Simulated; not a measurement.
# Eu2S4Rb2, PBE: a self-consistent calculation at fixed positions

Program: an electronic-structure code (development build), plane waves with its own PAW datasets. The cell is strained, with displaced atoms. It was generated, and needn't be a real material.

## Input

Lengths are in Å, energies in eV and positions fractional. Keys for the starting density, mixing and convergence are left out.

```yaml
crystal:
  lattice:
    - [6.338358, 3.609796, -0.038979]
    - [-2.078694, 3.550746, -0.012225]
    - [-2.120477, 1.13335, 7.808378]
  atoms:
    - { symbol: Eu, position: [0.249835, 0.249622, 0.496665] }
    - { symbol: Eu, position: [0.738988, 0.752122, 0.50764] }
    - { symbol: S, position: [0.108914, 0.669236, 0.689976] }
    - { symbol: S, position: [0.614451, 0.131743, 0.695452] }
    - { symbol: S, position: [0.384232, 0.833836, 0.309123] }
    - { symbol: S, position: [0.883157, 0.330052, 0.309143] }
    - { symbol: Rb, position: [0.00136, 0.025508, 0.994488] }
    - { symbol: Rb, position: [0.505917, 0.502176, 0.005645] }
kpoints:
  mp_grid: { grid: [3, 5, 3], shift: [0.0, 0.0, 0.5] }
magnetization:
  spin_polarized: false
scf:
  occupations: { method: fermi_dirac }
  lower_state_search: "off"
hamiltonian:
  pseudopotentials: { kind: paw }
  xc: pbe
basis:
  ecutwfc: 420
```

## Result

- Free energy: -27676.5973 eV per cell, -3459.5747 eV per atom (its zero depends on the PAW datasets)
- Energy extrapolated to zero smearing: -27675.7738 eV per cell
- Valence electrons: 76
- k-points at the start of the run: 23
- Spin: not polarised

Electrons near each atom are the smooth valence density's integral over a sphere (radii in Å: Eu 1.40, S 1.32, Rb 1.40). The spheres may overlap, only waves up to 11 Å⁻¹ are summed, and the values aren't ionic charges.

| Atom | Electrons |
|---|---|
| Eu 1 | 14.68 |
| Eu 2 | 14.69 |
| S 3 | 5.31 |
| S 4 | 5.35 |
| S 5 | 5.34 |
| S 6 | 5.30 |
| Rb 7 | 7.47 |
| Rb 8 | 7.47 |

Long-wave Fourier components of the smooth valence density, as its integral over the cell times exp(-iG·r), in electrons:

| h k l | d, Å | Re | Im |
|---|---|---|---|
| 0 0 1 | 7.808 | -22.8 | 0.44 |
| 1 0 0 | 7.195 | -0.89 | 0.36 |
| 1 0 -1 | 5.785 | 1.88 | -0.23 |
| 1 0 1 | 4.905 | -0.24 | 0.75 |
| 0 1 0 | 3.984 | 0.96 | -0.31 |
| 0 1 1 | 3.973 | -1.78 | -0.03 |
| 0 0 2 | 3.904 | 22.6 | -0.50 |
| 1 0 -2 | 3.695 | -2.21 | -0.71 |
| 2 0 0 | 3.597 | -9.77 | -1.96 |
| 1 -1 -1 | 3.560 | -10.6 | -0.62 |
| 1 1 0 | 3.530 | -9.74 | -1.63 |
| 2 0 -1 | 3.492 | 18.2 | 0.90 |
| 1 -1 0 | 3.443 | 18.4 | 2.04 |
| 1 1 1 | 3.401 | 18.2 | -1.54 |

This state isn't known to be the ground state.
